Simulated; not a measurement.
# Mo6Sn2, PBE: a self-consistent calculation at fixed positions

Program: an electronic-structure code (development build), plane waves with its own PAW datasets. The cell matches entry 1521796 of the Crystallography Open Database, at 1.047 times its volume per atom.

## Input

Lengths are in Å, energies in eV and positions fractional. Keys for the starting density, mixing and convergence are left out.

```yaml
crystal:
  lattice:
    - [5.172392, 0.0, 0.0]
    - [0.0, 5.172392, 0.0]
    - [0.0, 0.0, 5.172392]
  atoms:
    - { symbol: Mo, position: [0.25, 0.0, 0.5] }
    - { symbol: Mo, position: [0.5, 0.75, 0.0] }
    - { symbol: Mo, position: [0.75, 0.0, 0.5] }
    - { symbol: Mo, position: [0.5, 0.25, 0.0] }
    - { symbol: Mo, position: [0.0, 0.5, 0.75] }
    - { symbol: Mo, position: [0.0, 0.5, 0.25] }
    - { symbol: Sn, position: [0.0, 0.0, 0.0] }
    - { symbol: Sn, position: [0.5, 0.5, 0.5] }
kpoints:
  mp_grid: { grid: [4, 4, 4], shift: [0.5, 0.5, 0.5] }
magnetization:
  spin_polarized: false
scf:
  occupations: { method: fermi_dirac }
  lower_state_search: "off"
hamiltonian:
  pseudopotentials: { kind: paw }
  xc: pbe
basis:
  ecutwfc: 420
```

## Result

- Free energy: -41784.0854 eV per cell, -5223.0107 eV per atom (its zero depends on the PAW datasets)
- Energy extrapolated to zero smearing: -41784.0183 eV per cell
- Valence electrons: 112
- k-points at the start of the run: 4
- Spin: not polarised

Electrons near each atom are the smooth valence density's integral over a sphere (radii in Å: Mo 1.40, Sn 1.40). The spheres may overlap, only waves up to 11 Å⁻¹ are summed, and the values aren't ionic charges.

| Atom | Electrons |
|---|---|
| Mo 1 | 12.68 |
| Mo 2 | 12.68 |
| Mo 3 | 12.68 |
| Mo 4 | 12.68 |
| Mo 5 | 12.68 |
| Mo 6 | 12.68 |
| Sn 7 | 12.61 |
| Sn 8 | 12.61 |

Long-wave Fourier components of the smooth valence density, as its integral over the cell times exp(-iG·r), in electrons:

| h k l | d, Å | Re | Im |
|---|---|---|---|
| 0 1 1 | 3.657 | 0.50 | 0.00 |
| 0 1 -1 | 3.657 | 0.50 | 0.00 |
| 1 0 1 | 3.657 | 0.50 | 0.00 |
| 1 0 -1 | 3.657 | 0.50 | 0.00 |
| 1 1 0 | 3.657 | 0.50 | 0.00 |
| 1 -1 0 | 3.657 | 0.50 | 0.00 |
| 0 0 2 | 2.586 | 27.2 | 0.00 |
| 0 2 0 | 2.586 | 27.2 | 0.00 |
| 2 0 0 | 2.586 | 27.2 | 0.00 |
| 0 1 2 | 2.313 | 22.0 | 0.00 |
| 0 1 -2 | 2.313 | 22.0 | 0.00 |
| 0 2 1 | 2.313 | -22.0 | 0.00 |
| 0 2 -1 | 2.313 | -22.0 | 0.00 |
| 1 0 2 | 2.313 | -22.0 | 0.00 |

This state isn't known to be the ground state.
